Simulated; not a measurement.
# LuFe2O4, PBE: a self-consistent calculation at fixed positions

Program: an electronic-structure code (development build), plane waves with its own PAW datasets. The cell is strained, with displaced atoms. It was generated, and needn't be a real material.

## Input

Lengths are in Å, energies in eV and positions fractional. Keys for the starting density, mixing and convergence are left out.

```yaml
crystal:
  lattice:
    - [3.432318, 0.109297, -0.008841]
    - [-1.621505, 2.775068, -0.067711]
    - [-0.084756, -2.090468, 8.586381]
  atoms:
    - { symbol: Lu, position: [0.96758, 0.969325, 0.029707] }
    - { symbol: Fe, position: [0.158872, 0.371813, 0.629373] }
    - { symbol: Fe, position: [0.791685, 0.595705, 0.368535] }
    - { symbol: O, position: [0.175691, 0.310408, 0.377632] }
    - { symbol: O, position: [0.964327, 0.791202, 0.625219] }
    - { symbol: O, position: [0.399497, 0.625465, 0.85825] }
    - { symbol: O, position: [0.683828, 0.392695, 0.123111] }
kpoints:
  mp_grid: { grid: [6, 7, 2], shift: [0.5, 0.0, 0.0] }
magnetization:
  spin_polarized: false
scf:
  occupations: { method: fermi_dirac }
  lower_state_search: "off"
hamiltonian:
  pseudopotentials: { kind: paw }
  xc: pbe
basis:
  ecutwfc: 420
```

## Result

- Free energy: -25963.1860 eV per cell, -3709.0266 eV per atom (its zero depends on the PAW datasets)
- Energy extrapolated to zero smearing: -25963.0304 eV per cell
- Valence electrons: 81
- k-points at the start of the run: 42
- Spin: not polarised

Electrons near each atom are the smooth valence density's integral over a sphere (radii in Å: Lu 1.40, Fe 1.40, O 0.95). The spheres may overlap, only waves up to 11 Å⁻¹ are summed, and the values aren't ionic charges.

| Atom | Electrons |
|---|---|
| Lu 1 | 23.37 |
| Fe 2 | 16.90 |
| Fe 3 | 16.07 |
| O 4 | 5.67 |
| O 5 | 5.80 |
| O 6 | 5.64 |
| O 7 | 5.83 |

Long-wave Fourier components of the smooth valence density, as its integral over the cell times exp(-iG·r), in electrons:

| h k l | d, Å | Re | Im |
|---|---|---|---|
| 0 0 1 | 8.530 | 1.99 | -3.92 |
| 0 0 2 | 4.265 | 16.2 | -7.39 |
| 1 0 0 | 2.987 | 26.7 | 3.52 |
| 1 0 -1 | 2.956 | -14.8 | 6.64 |
| 0 0 3 | 2.843 | 30.2 | -9.95 |
| 1 -1 0 | 2.824 | 27.1 | -0.06 |
| 0 1 -1 | 2.821 | 22.4 | 4.27 |
| 1 -1 1 | 2.794 | -8.34 | -3.31 |
| 0 1 0 | 2.728 | -7.09 | 1.89 |
| 1 0 1 | 2.700 | 18.2 | 4.85 |
| 1 0 -2 | 2.633 | 21.7 | 15.5 |
| 0 1 -2 | 2.631 | 26.3 | 11.2 |
| 1 -1 -1 | 2.580 | 23.6 | 2.97 |
| 1 -1 2 | 2.513 | 19.4 | -2.62 |

This state isn't known to be the ground state.
